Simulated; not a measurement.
# Si2Ta10B4, PBE: a self-consistent calculation at fixed positions

Program: an electronic-structure code (development build), plane waves with its own PAW datasets. The cell is a known structure type with other elements put in, then strained and with its atoms displaced. It was generated, and needn't be a real material.

## Input

Lengths are in Å, energies in eV and positions fractional. Keys for the starting density, mixing and convergence are left out.

```yaml
crystal:
  lattice:
    - [-0.103266, 6.378799, -0.021474]
    - [6.176621, -0.103266, 0.043247]
    - [2.997005, 3.157466, -5.785207]
  atoms:
    - { symbol: Si, position: [0.260974, 0.255627, 0.498411] }
    - { symbol: Si, position: [0.749069, 0.758174, 0.501873] }
    - { symbol: Ta, position: [0.79248, 0.283233, 0.724209] }
    - { symbol: Ta, position: [0.304153, 0.483857, 0.694819] }
    - { symbol: Ta, position: [0.477504, 0.972552, 0.73309] }
    - { symbol: Ta, position: [0.983468, 0.812584, 0.711621] }
    - { symbol: Ta, position: [0.69888, 0.529406, 0.286585] }
    - { symbol: Ta, position: [0.208765, 0.71131, 0.268206] }
    - { symbol: Ta, position: [0.001469, 0.206542, 0.286311] }
    - { symbol: Ta, position: [0.525139, 0.012763, 0.287041] }
    - { symbol: Ta, position: [0.989939, 0.983051, 0.02087] }
    - { symbol: Ta, position: [0.515663, 0.508395, 0.999775] }
    - { symbol: B, position: [0.861968, 0.365762, 0.024098] }
    - { symbol: B, position: [0.37863, 0.135506, 0.979293] }
    - { symbol: B, position: [0.114887, 0.614184, 0.995665] }
    - { symbol: B, position: [0.623758, 0.884493, 0.991214] }
kpoints:
  mp_grid: { grid: [3, 4, 3], shift: [0.5, 0.5, 0.5] }
magnetization:
  spin_polarized: false
scf:
  occupations: { method: fermi_dirac }
  lower_state_search: "off"
hamiltonian:
  pseudopotentials: { kind: paw }
  xc: pbe
basis:
  ecutwfc: 420
```

## Result

- Free energy: -101226.5713 eV per cell, -6326.6607 eV per atom (its zero depends on the PAW datasets)
- Energy extrapolated to zero smearing: -101226.4664 eV per cell
- Valence electrons: 150
- k-points at the start of the run: 18
- Spin: not polarised

Electrons near each atom are the smooth valence density's integral over a sphere (radii in Å: Si 1.40, Ta 1.40, B 1.15). The spheres may overlap, only waves up to 11 Å⁻¹ are summed, and the values aren't ionic charges.

| Atom | Electrons |
|---|---|
| Si 1 | 3.92 |
| Si 2 | 3.96 |
| Ta 3 | 11.35 |
| Ta 4 | 11.32 |
| Ta 5 | 11.46 |
| Ta 6 | 11.31 |
| Ta 7 | 11.48 |
| Ta 8 | 11.33 |
| Ta 9 | 11.35 |
| Ta 10 | 11.35 |
| Ta 11 | 11.59 |
| Ta 12 | 11.50 |
| B 13 | 2.98 |
| B 14 | 2.98 |
| B 15 | 2.95 |
| B 16 | 3.11 |

Long-wave Fourier components of the smooth valence density, as its integral over the cell times exp(-iG·r), in electrons:

| h k l | d, Å | Re | Im |
|---|---|---|---|
| 0 0 1 | 5.796 | 7.69 | -1.47 |
| 1 0 1 | 5.602 | 1.23 | -0.14 |
| 1 0 0 | 5.572 | -1.48 | 3.21 |
| 0 1 0 | 5.480 | 2.17 | 2.58 |
| 0 1 1 | 5.418 | 2.41 | 2.62 |
| 1 -1 0 | 4.510 | -2.82 | 1.66 |
| 1 1 1 | 4.364 | -4.31 | -1.50 |
| 1 -1 1 | 3.585 | 10.9 | -1.92 |
| 1 -1 -1 | 3.534 | 9.76 | -1.92 |
| 1 1 0 | 3.495 | 14.7 | 0.04 |
| 1 1 2 | 3.478 | 14.6 | -3.68 |
| 1 0 2 | 3.314 | -2.88 | -4.26 |
| 0 1 -1 | 3.296 | 0.05 | 0.49 |
| 1 0 -1 | 3.295 | -1.07 | 3.08 |

This state isn't known to be the ground state.
